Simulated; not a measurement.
# Ga6Mo3, LDA: a self-consistent calculation at fixed positions

Program: an electronic-structure code (development build), plane waves with its own PAW datasets. The cell is a known structure type with other elements put in, at an estimated volume. It was generated, and needn't be a real material.

## Input

Lengths are in Å, energies in eV and positions fractional. Keys for the starting density, mixing and convergence are left out.

```yaml
crystal:
  lattice:
    - [2.36038381, 4.08830397, 0.0]
    - [-2.36038381, 4.08830397, 0.0]
    - [0.0, 0.0, 6.78857368]
  atoms:
    - { symbol: Ga, position: [0.16578, 0.16578, 0.0] }
    - { symbol: Ga, position: [0.83422, 0.33156, 0.66667] }
    - { symbol: Ga, position: [0.66844, 0.16578, 0.33333] }
    - { symbol: Ga, position: [0.83422, 0.83422, 0.0] }
    - { symbol: Ga, position: [0.16578, 0.66844, 0.66667] }
    - { symbol: Ga, position: [0.33156, 0.83422, 0.33333] }
    - { symbol: Mo, position: [0.5, 0.5, 0.0] }
    - { symbol: Mo, position: [0.5, 0.0, 0.66667] }
    - { symbol: Mo, position: [0.0, 0.5, 0.33333] }
kpoints:
  mp_grid: { grid: [5, 5, 3], shift: [0.0, 0.0, 0.5] }
magnetization:
  spin_polarized: false
scf:
  occupations: { method: methfessel_paxton, width: 0.0571 }
  lower_state_search: "off"
hamiltonian:
  pseudopotentials: { kind: paw }
  xc: lda
basis:
  ecutwfc: 420
```

## Result

- Free energy: -36771.1984 eV per cell, -4085.6887 eV per atom (its zero depends on the PAW datasets)
- Energy extrapolated to zero smearing: -36771.1972 eV per cell
- Valence electrons: 120
- k-points at the start of the run: 10
- Spin: not polarised

Electrons near each atom are the smooth valence density's integral over a sphere (radii in Å: Ga 1.40, Mo 1.40). The spheres may overlap, only waves up to 11 Å⁻¹ are summed, and the values aren't ionic charges.

| Atom | Electrons |
|---|---|
| Ga 1 | 12.48 |
| Ga 2 | 12.48 |
| Ga 3 | 12.48 |
| Ga 4 | 12.48 |
| Ga 5 | 12.48 |
| Ga 6 | 12.48 |
| Mo 7 | 12.77 |
| Mo 8 | 12.77 |
| Mo 9 | 12.77 |

Long-wave Fourier components of the smooth valence density, as its integral over the cell times exp(-iG·r), in electrons:

| h k l | d, Å | Re | Im |
|---|---|---|---|
| 1 1 0 | 4.088 | 0.89 | 0.00 |
| 0 1 0 | 4.088 | 0.89 | 0.00 |
| 1 0 0 | 4.088 | 0.89 | 0.00 |
| 0 1 1 | 3.502 | 0.85 | -1.48 |
| 0 1 -1 | 3.502 | 0.85 | 1.48 |
| 1 0 1 | 3.502 | 0.85 | 1.48 |
| 1 0 -1 | 3.502 | 0.85 | -1.48 |
| 1 1 1 | 3.502 | -1.71 | 0.00 |
| 1 1 -1 | 3.502 | -1.71 | 0.00 |
| 0 1 2 | 2.611 | 1.80 | 3.12 |
| 0 1 -2 | 2.611 | 1.80 | -3.12 |
| 1 0 2 | 2.611 | 1.80 | -3.12 |
| 1 0 -2 | 2.611 | 1.80 | 3.12 |
| 1 1 2 | 2.611 | -3.61 | 0.00 |

This state isn't known to be the ground state.
